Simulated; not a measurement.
# Sb4Sr4Li4, PBE: a self-consistent calculation at fixed positions

Program: an electronic-structure code (development build), plane waves with its own PAW datasets. The cell is a known structure type with other elements put in, then strained and with its atoms displaced. It was generated, and needn't be a real material.

## Input

Lengths are in Å, energies in eV and positions fractional. Keys for the starting density, mixing and convergence are left out.

```yaml
crystal:
  lattice:
    - [8.259288, -0.002632, -0.262219]
    - [-0.001555, 4.742293, -0.125168]
    - [-0.275749, -0.22286, 8.359794]
  atoms:
    - { symbol: Sb, position: [0.292736, 0.248796, 0.413874] }
    - { symbol: Sb, position: [0.224378, 0.746413, 0.896382] }
    - { symbol: Sb, position: [0.778768, 0.276547, 0.100022] }
    - { symbol: Sb, position: [0.719226, 0.766782, 0.598746] }
    - { symbol: Sr, position: [0.004841, 0.259417, 0.710893] }
    - { symbol: Sr, position: [0.499759, 0.745592, 0.202018] }
    - { symbol: Sr, position: [0.5036, 0.243732, 0.779117] }
    - { symbol: Sr, position: [0.002456, 0.737319, 0.292847] }
    - { symbol: Li, position: [0.149767, 0.211279, 0.069337] }
    - { symbol: Li, position: [0.344197, 0.737848, 0.57127] }
    - { symbol: Li, position: [0.652989, 0.23921, 0.415827] }
    - { symbol: Li, position: [0.840952, 0.753364, 0.92763] }
kpoints:
  mp_grid: { grid: [3, 4, 2], shift: [0.5, 0.5, 0.5] }
magnetization:
  spin_polarized: false
scf:
  occupations: { method: fermi_dirac }
  lower_state_search: "off"
hamiltonian:
  pseudopotentials: { kind: paw }
  xc: pbe
basis:
  ecutwfc: 420
```

## Result

- Free energy: -40944.6943 eV per cell, -3412.0579 eV per atom (its zero depends on the PAW datasets)
- Energy extrapolated to zero smearing: -40944.6938 eV per cell
- Valence electrons: 112
- k-points at the start of the run: 12
- Spin: not polarised

Electrons near each atom are the smooth valence density's integral over a sphere (radii in Å: Sb 1.40, Sr 1.40, Li 1.40). The spheres may overlap, only waves up to 11 Å⁻¹ are summed, and the values aren't ionic charges.

| Atom | Electrons |
|---|---|
| Sb 1 | 13.23 |
| Sb 2 | 13.23 |
| Sb 3 | 13.23 |
| Sb 4 | 13.21 |
| Sr 5 | 8.03 |
| Sr 6 | 8.02 |
| Sr 7 | 8.03 |
| Sr 8 | 8.02 |
| Li 9 | 2.66 |
| Li 10 | 2.74 |
| Li 11 | 2.68 |
| Li 12 | 2.66 |

Long-wave Fourier components of the smooth valence density, as the integral over the cell of the density times exp(-iG·r), in electrons:

| h k l | d, Å | Re | Im |
|---|---|---|---|
| 0 0 1 | 8.338 | -1.09 | 1.35 |
| 1 0 0 | 8.246 | -1.66 | 0.04 |
| 1 0 -1 | 6.063 | 4.46 | 0.64 |
| 1 0 1 | 5.682 | 7.41 | 0.88 |
| 0 1 0 | 4.737 | -1.20 | 0.15 |
| 0 1 -1 | 4.216 | 3.20 | -0.73 |
| 0 0 2 | 4.169 | -1.51 | -1.38 |
| 2 0 0 | 4.123 | -19.4 | 0.98 |
| 1 -1 0 | 4.113 | -1.52 | -1.22 |
| 1 1 0 | 4.102 | -0.94 | -0.01 |
| 0 1 1 | 4.028 | -7.21 | 2.79 |
| 1 0 -2 | 3.821 | -34.4 | -1.69 |
| 1 1 -1 | 3.800 | 29.9 | -3.37 |
| 2 0 -1 | 3.795 | -6.81 | 0.08 |

This state isn't known to be the ground state.
